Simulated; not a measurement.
# Hg2Cl2, a composed functional: a self-consistent calculation at fixed positions

Program: an electronic-structure code (development build), plane waves with its own PAW datasets. The cell is strained, with displaced atoms. It was generated, and needn't be a real material.

## Input

Lengths are in Å, energies in eV and positions fractional. Keys for the starting density, mixing and convergence are left out.

```yaml
crystal:
  lattice:
    - [0.027135, 4.438134, -0.061944]
    - [4.335267, 0.027135, -0.038043]
    - [2.227542, 2.30809, -5.549788]
  atoms:
    - { symbol: Hg, position: [0.169234, 0.099827, 0.745446] }
    - { symbol: Hg, position: [0.866296, 0.923648, 0.221063] }
    - { symbol: Cl, position: [0.311427, 0.349945, 0.321398] }
    - { symbol: Cl, position: [0.635593, 0.697474, 0.718249] }
kpoints:
  mp_grid: { grid: [3, 3, 2], shift: [0, 0, 0] }
magnetization:
  spin_polarized: false
scf:
  occupations: { method: fermi_dirac }
hamiltonian:
  pseudopotentials: { kind: paw }
  xc: { exchange: pbesol, correlation: pbesol, exx: { coeff: 0.344 } }
basis:
  ecutwfc: 420
```

## Result

The hybrid ran on the mesh above. Its free energy and density were then corrected to a 5×5×4 mesh, by adding the change that a PBEsol run showed between the two meshes.

- Free energy: -29589.0288 eV per cell, -7397.2572 eV per atom (its zero depends on the PAW datasets)
- Valence electrons: 54
- k-points at the start of the run: 10
- Spin: not polarised

Electrons near each atom are the smooth valence density's integral over a sphere (radii in Å: Hg 1.40, Cl 1.28). The spheres may overlap, only waves up to 11 Å⁻¹ are summed, and the values aren't ionic charges.

| Atom | Electrons |
|---|---|
| Hg 1 | 18.54 |
| Hg 2 | 18.45 |
| Cl 3 | 6.24 |
| Cl 4 | 6.18 |

Long-wave Fourier components of the smooth valence density, as the integral over the cell of the density times exp(-iG·r), in electrons:

| h k l | d, Å | Re | Im |
|---|---|---|---|
| 0 0 1 | 5.498 | -0.89 | 0.74 |
| 1 0 1 | 4.154 | 20.0 | -0.44 |
| 1 0 0 | 4.076 | 12.6 | -2.77 |
| 0 1 1 | 4.056 | 11.5 | 2.34 |
| 0 1 0 | 4.009 | 21.3 | -1.23 |
| 1 1 1 | 3.119 | 32.9 | -2.84 |
| 1 -1 0 | 3.082 | 30.5 | 1.38 |
| 1 0 2 | 2.865 | -4.45 | -1.59 |
| 0 1 2 | 2.822 | -12.4 | -4.75 |
| 1 0 -1 | 2.788 | -11.6 | 5.66 |
| 0 1 -1 | 2.776 | -4.28 | 1.77 |
| 1 1 2 | 2.751 | 1.45 | 0.21 |
| 0 0 2 | 2.749 | -27.0 | -3.61 |
| 1 -1 1 | 2.696 | 8.14 | 0.25 |

This state isn't known to be the ground state.
